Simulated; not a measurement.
# Ge2Zn2P4, PBE: a self-consistent calculation at fixed positions

Program: an electronic-structure code (development build), plane waves with its own PAW datasets. The cell is a known structure type with other elements put in, then strained and with its atoms displaced. It was generated, and needn't be a real material.

## Input

Lengths are in Å, energies in eV and positions fractional. Keys for the starting density, mixing and convergence are left out.

```yaml
crystal:
  lattice:
    - [-0.170641, 5.28528, -0.16126]
    - [5.615533, -0.170641, -0.002008]
    - [2.724329, 2.708589, -4.9884]
  atoms:
    - { symbol: Ge, position: [0.495908, 0.493895, 0.998689] }
    - { symbol: Ge, position: [0.262769, 0.753101, 0.49081] }
    - { symbol: Zn, position: [0.997219, 0.997582, 0.004056] }
    - { symbol: Zn, position: [0.763445, 0.248762, 0.487379] }
    - { symbol: P, position: [0.380145, 0.405731, 0.750286] }
    - { symbol: P, position: [0.590887, 0.126453, 0.250718] }
    - { symbol: P, position: [0.88168, 0.833323, 0.753057] }
    - { symbol: P, position: [0.163766, 0.625575, 0.250808] }
kpoints:
  mp_grid: { grid: [4, 4, 4], shift: [0.5, 0.5, 0.5] }
magnetization:
  spin_polarized: false
scf:
  occupations: { method: fermi_dirac }
  lower_state_search: "off"
hamiltonian:
  pseudopotentials: { kind: paw }
  xc: pbe
basis:
  ecutwfc: 420
```

## Result

- Free energy: -18250.2479 eV per cell, -2281.2810 eV per atom (its zero depends on the PAW datasets)
- Energy extrapolated to zero smearing: -18250.2474 eV per cell
- Valence electrons: 72
- k-points at the start of the run: 32
- Spin: not polarised

Electrons near each atom are the smooth valence density's integral over a sphere (radii in Å: Ge 1.40, Zn 1.40, P 1.39). The spheres may overlap, only waves up to 11 Å⁻¹ are summed, and the values aren't ionic charges.

| Atom | Electrons |
|---|---|
| Ge 1 | 13.80 |
| Ge 2 | 13.81 |
| Zn 3 | 11.47 |
| Zn 4 | 11.47 |
| P 5 | 4.92 |
| P 6 | 5.02 |
| P 7 | 4.98 |
| P 8 | 4.97 |

Long-wave Fourier components of the smooth valence density, as its integral over the cell times exp(-iG·r), in electrons:

| h k l | d, Å | Re | Im |
|---|---|---|---|
| 0 0 1 | 4.900 | 0.09 | -1.63 |
| 0 1 1 | 4.874 | -3.01 | -3.30 |
| 0 1 0 | 4.859 | -2.38 | 2.29 |
| 1 0 1 | 4.765 | -2.31 | 2.21 |
| 1 0 0 | 4.527 | -2.58 | -2.65 |
| 1 -1 0 | 3.966 | 0.04 | 1.08 |
| 1 1 1 | 3.725 | -0.02 | 1.21 |
| 1 -1 1 | 3.151 | 37.5 | 7.56 |
| 1 1 2 | 3.033 | 36.1 | -5.89 |
| 1 -1 -1 | 3.019 | 35.9 | -9.82 |
| 1 1 0 | 2.902 | 35.4 | 5.89 |
| 1 0 2 | 2.856 | -0.92 | -1.27 |
| 0 1 2 | 2.827 | -0.17 | -0.06 |
| 0 1 -1 | 2.818 | -0.75 | -0.53 |

This state isn't known to be the ground state.
